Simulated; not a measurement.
# Co2N4C2, PBE with on-site exact exchange: a self-consistent calculation at fixed positions

Program: an electronic-structure code (development build), plane waves with its own PAW datasets. The cell is strained, with displaced atoms. It was generated, and needn't be a real material.

## Input

Lengths are in Å, energies in eV and positions fractional. Keys for the starting density, mixing and convergence are left out.

```yaml
crystal:
  lattice:
    - [1.592028, 2.828206, 0.12192]
    - [-1.620187, 2.844464, 0.079972]
    - [0.122598, 0.340668, 9.223998]
  atoms:
    - { symbol: Co, position: [0.991696, 0.009151, 0.497203], spin: 3.0 }
    - { symbol: Co, position: [0.99418, 0.009168, 0.997203], spin: 3.0 }
    - { symbol: "N", position: [0.668781, 0.662023, 0.380849] }
    - { symbol: "N", position: [0.328488, 0.334095, 0.874709] }
    - { symbol: "N", position: [0.650993, 0.683071, 0.120407] }
    - { symbol: "N", position: [0.33952, 0.342585, 0.619089] }
    - { symbol: C, position: [0.675668, 0.669655, 0.253458] }
    - { symbol: C, position: [0.331872, 0.339368, 0.747162] }
kpoints:
  mp_grid: { grid: [6, 6, 2], shift: [0.0, 0.0, 0.5] }
magnetization:
  spin_polarized: true
scf:
  occupations: { method: cold, width: 0.0432 }
  lower_state_search: full
hamiltonian:
  pseudopotentials: { kind: paw }
  xc: pbe
  hubbard:
    projectors: all-electron-ortho-atomic
    sites: [{ species: Co, l: d, exx: { coeff: 0.25 } }]
basis:
  ecutwfc: 420
```

## Result

- Free energy: -12269.8787 eV per cell, -1533.7348 eV per atom (its zero depends on the PAW datasets)
- Energy extrapolated to zero smearing: -12269.8787 eV per cell
- Valence electrons: 62
- k-points at the start of the run: 36
- Spin: collinear
- Total spin moment of the cell: about 0.0 μB

Electrons near each atom are the smooth valence density's integral over a sphere (radii in Å: Co 1.39, N 1.02, C 1.06). The spheres may overlap, only waves up to 11 Å⁻¹ are summed, and the values aren't ionic charges. The spin moments are the program's own, from other spheres that don't overlap.

| Atom | Electrons | Spin moment, μB |
|---|---|---|
| Co 1 | 16.33 | 2.57 |
| Co 2 | 16.25 | -2.59 |
| N 3 | 5.54 | 0.01 |
| N 4 | 5.53 | -0.01 |
| N 5 | 5.39 | 0.00 |
| N 6 | 5.52 | 0.01 |
| C 7 | 5.42 | 0.00 |
| C 8 | 5.61 | 0.00 |

Long-wave Fourier components of the smooth valence density, as the integral over the cell of the density times exp(-iG·r), in electrons:

| h k l | d, Å | Re | Im |
|---|---|---|---|
| 0 0 1 | 9.204 | -0.29 | 0.11 |
| 0 0 2 | 4.602 | 24.0 | 1.02 |
| 0 0 3 | 3.068 | -0.18 | -0.21 |
| 1 1 0 | 2.830 | 15.6 | -0.10 |
| 0 1 0 | 2.807 | 15.4 | -1.14 |
| 1 0 0 | 2.780 | 15.2 | 0.94 |
| 1 1 1 | 2.762 | -11.3 | -0.10 |
| 1 0 1 | 2.705 | 10.9 | -0.35 |
| 0 1 1 | 2.694 | 11.3 | -0.28 |
| 0 1 -1 | 2.676 | -10.2 | 0.51 |
| 1 1 -1 | 2.652 | 10.5 | -0.56 |
| 1 0 -1 | 2.618 | -10.4 | -0.38 |
| 1 1 2 | 2.493 | 24.2 | -0.04 |
| 1 0 2 | 2.444 | 23.2 | 2.31 |

This state isn't known to be the ground state.
